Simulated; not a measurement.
# O8Rb4As4, LDA: a self-consistent calculation at fixed positions

Program: an electronic-structure code (development build), plane waves with its own PAW datasets. The cell is a known structure type with other elements put in, at an estimated volume. It was generated, and needn't be a real material.

## Input

Lengths are in Å, energies in eV and positions fractional. Keys for the starting density, mixing and convergence are left out.

```yaml
crystal:
  lattice:
    - [7.412316, 0.0, 0.0]
    - [0.0, 7.753428, 0.0]
    - [0.0, 0.0, 5.588803]
  atoms:
    - { symbol: O, position: [0.2826, 0.0573, 0.25] }
    - { symbol: O, position: [0.7174, 0.9427, 0.75] }
    - { symbol: O, position: [0.2826, 0.4427, 0.75] }
    - { symbol: O, position: [0.7174, 0.5573, 0.25] }
    - { symbol: Rb, position: [0.3654, 0.4028, 0.25] }
    - { symbol: Rb, position: [0.6346, 0.5972, 0.75] }
    - { symbol: Rb, position: [0.3654, 0.0972, 0.75] }
    - { symbol: Rb, position: [0.6346, 0.9028, 0.25] }
    - { symbol: O, position: [0.2623, 0.75, 0.0] }
    - { symbol: O, position: [0.7377, 0.25, 0.5] }
    - { symbol: O, position: [0.7377, 0.25, 0.0] }
    - { symbol: O, position: [0.2623, 0.75, 0.5] }
    - { symbol: As, position: [0.14339, 0.87423, 0.25] }
    - { symbol: As, position: [0.85661, 0.12577, 0.75] }
    - { symbol: As, position: [0.14339, 0.62577, 0.75] }
    - { symbol: As, position: [0.85661, 0.37423, 0.25] }
kpoints:
  mp_grid: { grid: [3, 3, 3], shift: [0.0, 0.5, 0.5] }
magnetization:
  spin_polarized: false
scf:
  occupations: { method: fermi_dirac, width: 0.0148 }
  lower_state_search: "off"
hamiltonian:
  pseudopotentials: { kind: paw }
  xc: lda
basis:
  ecutwfc: 420
```

## Result

- Free energy: -36223.5988 eV per cell, -2263.9749 eV per atom (its zero depends on the PAW datasets)
- Energy extrapolated to zero smearing: -36223.5988 eV per cell
- Valence electrons: 144
- k-points at the start of the run: 8
- Spin: not polarised

Electrons near each atom are the smooth valence density's integral over a sphere (radii in Å: O 0.95, Rb 1.40, As 1.40). The spheres may overlap, only waves up to 11 Å⁻¹ are summed, and the values aren't ionic charges.

| Atom | Electrons |
|---|---|
| O 1 | 5.65 |
| O 2 | 5.65 |
| O 3 | 5.65 |
| O 4 | 5.65 |
| Rb 5 | 7.47 |
| Rb 6 | 7.47 |
| Rb 7 | 7.47 |
| Rb 8 | 7.47 |
| O 9 | 5.64 |
| O 10 | 5.64 |
| O 11 | 5.64 |
| O 12 | 5.64 |
| As 13 | 14.76 |
| As 14 | 14.76 |
| As 15 | 14.76 |
| As 16 | 14.76 |

Long-wave Fourier components of the smooth valence density, as its integral over the cell times exp(-iG·r), in electrons:

| h k l | d, Å | Re | Im |
|---|---|---|---|
| 1 0 0 | 7.412 | 7.13 | 0.00 |
| 1 1 0 | 5.358 | 31.0 | 0.00 |
| 1 -1 0 | 5.358 | -31.0 | 0.00 |
| 0 2 0 | 3.877 | 2.21 | 0.00 |
| 1 1 1 | 3.868 | -30.4 | 0.00 |
| 1 1 -1 | 3.868 | 30.4 | 0.00 |
| 1 -1 1 | 3.868 | -30.4 | 0.00 |
| 1 -1 -1 | 3.868 | 30.4 | 0.00 |
| 2 0 0 | 3.706 | -50.6 | 0.00 |
| 1 2 0 | 3.435 | -6.38 | 0.00 |
| 1 -2 0 | 3.435 | -6.38 | 0.00 |
| 2 1 0 | 3.344 | 39.5 | 0.00 |
| 2 -1 0 | 3.344 | -39.5 | 0.00 |
| 0 2 1 | 3.185 | 45.5 | 0.00 |

This state isn't known to be the ground state.
